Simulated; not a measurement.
# SrF2, Hartree-Fock: a self-consistent calculation at fixed positions

Program: an electronic-structure code (development build), plane waves with its own PAW datasets. The cell is strained, with displaced atoms. It was generated, and needn't be a real material.

## Input

Lengths are in Å, energies in eV and positions fractional. Keys for the starting density, mixing and convergence are left out.

```yaml
crystal:
  lattice:
    - [-0.046525, 2.886102, 2.872735]
    - [2.832411, -0.046132, 2.872342]
    - [2.815257, 2.868556, -0.028979]
  atoms:
    - { symbol: Sr, position: [0.003676, 0.004231, 0.993971] }
    - { symbol: F, position: [0.245912, 0.250515, 0.251456] }
    - { symbol: F, position: [0.750727, 0.750731, 0.761321] }
kpoints:
  mp_grid: { grid: [3, 3, 3], shift: [0, 0, 0] }
magnetization:
  spin_polarized: false
scf:
  occupations: { method: fermi_dirac, width: 0.1273 }
hamiltonian:
  pseudopotentials: { kind: paw }
  xc: hf
basis:
  ecutwfc: 420
```

## Result

The hybrid ran on the mesh above. Its free energy and density were then corrected to a 5×5×5 mesh, by adding the change that a PBE run showed between the two meshes.

- Free energy: -5108.9837 eV per cell, -1702.9946 eV per atom (its zero depends on the PAW datasets)
- Valence electrons: 24
- k-points at the start of the run: 14
- Spin: not polarised

Electrons near each atom are the smooth valence density's integral over a sphere (radii in Å: Sr 1.40, F 0.96). The spheres may overlap, only waves up to 11 Å⁻¹ are summed, and the values aren't ionic charges.

| Atom | Electrons |
|---|---|
| Sr 1 | 8.00 |
| F 2 | 6.86 |
| F 3 | 6.86 |

Long-wave Fourier components of the smooth valence density, as the integral over the cell of the density times exp(-iG·r), in electrons:

| h k l | d, Å | Re | Im |
|---|---|---|---|
| 1 0 0 | 3.348 | 5.46 | -0.12 |
| 0 1 0 | 3.347 | 5.29 | -0.14 |
| 0 0 1 | 3.321 | 5.61 | 0.18 |
| 1 1 1 | 3.276 | 4.62 | -0.04 |
| 1 0 1 | 2.900 | -6.62 | 0.40 |
| 1 1 0 | 2.887 | -6.64 | -0.30 |
| 0 1 1 | 2.846 | -6.60 | 0.53 |
| 0 1 -1 | 2.056 | 10.9 | 0.14 |
| 1 -1 0 | 2.054 | 10.9 | 0.13 |
| 1 0 -1 | 2.038 | 10.7 | 0.27 |
| 2 1 1 | 2.036 | 10.7 | -0.28 |
| 1 2 1 | 2.016 | 10.6 | -0.40 |
| 1 1 2 | 2.009 | 10.5 | -0.54 |
| 1 -1 1 | 1.759 | 1.90 | 0.06 |

This state isn't known to be the ground state.
